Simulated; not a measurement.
# SiRh3Tm, PBEsol: a self-consistent calculation at fixed positions

Program: an electronic-structure code (development build), plane waves with its own PAW datasets. The cell is a known structure type with other elements put in, then strained and with its atoms displaced. It was generated, and needn't be a real material.

## Input

Lengths are in Å, energies in eV and positions fractional. Keys for the starting density, mixing and convergence are left out.

```yaml
crystal:
  lattice:
    - [4.202464, -0.005699, -0.007722]
    - [-0.005699, 4.202233, -0.003797]
    - [-0.007722, -0.003797, 4.188122]
  atoms:
    - { symbol: Si, position: [0.47834, 0.49904, 0.495385] }
    - { symbol: Rh, position: [0.001932, 0.514761, 0.487231] }
    - { symbol: Rh, position: [0.489338, 0.997164, 0.521684] }
    - { symbol: Rh, position: [0.499441, 0.48688, 0.000417] }
    - { symbol: Tm, position: [0.021176, 0.982352, 0.986776] }
kpoints:
  mp_grid: { grid: [4, 4, 4], shift: [0.0, 0.0, 0.0] }
magnetization:
  spin_polarized: false
scf:
  occupations: { method: tetrahedron }
  lower_state_search: "off"
hamiltonian:
  pseudopotentials: { kind: paw }
  xc: pbesol
basis:
  ecutwfc: 420
```

## Result

- Free energy: -32433.7495 eV per cell, -6486.7499 eV per atom (its zero depends on the PAW datasets)
- Valence electrons: 78
- k-points at the start of the run: 36
- Spin: not polarised

Electrons near each atom are the smooth valence density's integral over a sphere (radii in Å: Si 1.40, Rh 1.40, Tm 1.40). The spheres may overlap, only waves up to 11 Å⁻¹ are summed, and the values aren't ionic charges.

| Atom | Electrons |
|---|---|
| Si 1 | 6.42 |
| Rh 2 | 16.78 |
| Rh 3 | 16.77 |
| Rh 4 | 16.77 |
| Tm 5 | 21.05 |

Long-wave Fourier components of the smooth valence density, as its integral over the cell times exp(-iG·r), in electrons:

| h k l | d, Å | Re | Im |
|---|---|---|---|
| 1 0 0 | 4.202 | 2.94 | -3.88 |
| 0 1 0 | 4.202 | 3.04 | 2.42 |
| 0 0 1 | 4.188 | 3.17 | 2.18 |
| 1 -1 0 | 2.975 | 5.63 | -5.84 |
| 1 0 -1 | 2.972 | 5.54 | -0.16 |
| 0 1 -1 | 2.969 | 6.09 | -3.97 |
| 1 1 0 | 2.967 | 6.12 | 0.96 |
| 0 1 1 | 2.964 | 5.89 | 3.34 |
| 1 0 1 | 2.961 | 6.04 | -2.03 |
| 1 -1 -1 | 2.427 | 38.3 | -3.52 |
| 1 1 -1 | 2.426 | 38.7 | -0.44 |
| 1 -1 1 | 2.424 | 38.8 | -2.37 |
| 1 1 1 | 2.417 | 38.9 | 0.77 |
| 2 0 0 | 2.101 | 33.3 | -2.30 |

This state isn't known to be the ground state.
